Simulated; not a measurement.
# Ge2Zr2S2, r2SCAN0: a self-consistent calculation at fixed positions

Program: an electronic-structure code (development build), plane waves with its own PAW datasets. The cell is strained, with displaced atoms. It was generated, and needn't be a real material.

## Input

Lengths are in Å, energies in eV and positions fractional. Keys for the starting density, mixing and convergence are left out.

```yaml
crystal:
  lattice:
    - [3.630779, 0.064465, -0.046424]
    - [0.064465, 3.45012, 0.02579]
    - [-0.102879, 0.057152, 7.613651]
  atoms:
    - { symbol: Ge, position: [0.026831, 0.938298, 0.974431] }
    - { symbol: Ge, position: [0.511782, 0.430974, 0.989717] }
    - { symbol: Zr, position: [0.969853, 0.451692, 0.269463] }
    - { symbol: Zr, position: [0.472123, 0.992118, 0.739705] }
    - { symbol: S, position: [0.027266, 0.505459, 0.614252] }
    - { symbol: S, position: [0.492725, 0.901204, 0.384042] }
kpoints:
  mp_grid: { grid: [3, 3, 2], shift: [0, 0, 0] }
magnetization:
  spin_polarized: false
scf:
  occupations: { method: fermi_dirac }
hamiltonian:
  pseudopotentials: { kind: paw }
  xc: r2scan0
basis:
  ecutwfc: 500
```

## Result

The hybrid ran on the mesh above. Its free energy and density were then corrected to a 5×5×3 mesh, by adding the change that an r2SCAN run showed between the two meshes.

- Free energy: -18809.7053 eV per cell, -3134.9509 eV per atom (its zero depends on the PAW datasets)
- Valence electrons: 64
- k-points at the start of the run: 10
- Spin: not polarised

Electrons near each atom are the smooth valence density's integral over a sphere (radii in Å: Ge 1.40, Zr 1.40, S 1.32). The spheres may overlap, only waves up to 11 Å⁻¹ are summed, and the values aren't ionic charges.

| Atom | Electrons |
|---|---|
| Ge 1 | 13.63 |
| Ge 2 | 13.66 |
| Zr 3 | 10.08 |
| Zr 4 | 10.40 |
| S 5 | 5.60 |
| S 6 | 5.60 |

Long-wave Fourier components of the smooth valence density, as its integral over the cell times exp(-iG·r), in electrons:

| h k l | d, Å | Re | Im |
|---|---|---|---|
| 0 0 1 | 7.611 | 16.1 | 2.97 |
| 0 0 2 | 3.805 | 7.44 | 5.71 |
| 1 0 0 | 3.628 | -0.27 | -1.68 |
| 0 1 0 | 3.448 | -0.05 | -0.12 |
| 1 0 -1 | 3.309 | -3.51 | 7.33 |
| 1 0 1 | 3.241 | 2.23 | -8.18 |
| 0 1 1 | 3.159 | -0.55 | 7.97 |
| 0 1 -1 | 3.123 | 2.24 | -11.1 |
| 1 0 -2 | 2.662 | -0.09 | -0.09 |
| 1 0 2 | 2.591 | -0.47 | -1.47 |
| 0 1 2 | 2.575 | -1.89 | 4.17 |
| 1 1 0 | 2.546 | 4.62 | 0.89 |
| 0 0 3 | 2.537 | 20.8 | 5.53 |
| 0 1 -2 | 2.535 | 0.62 | -2.55 |

This state isn't known to be the ground state.
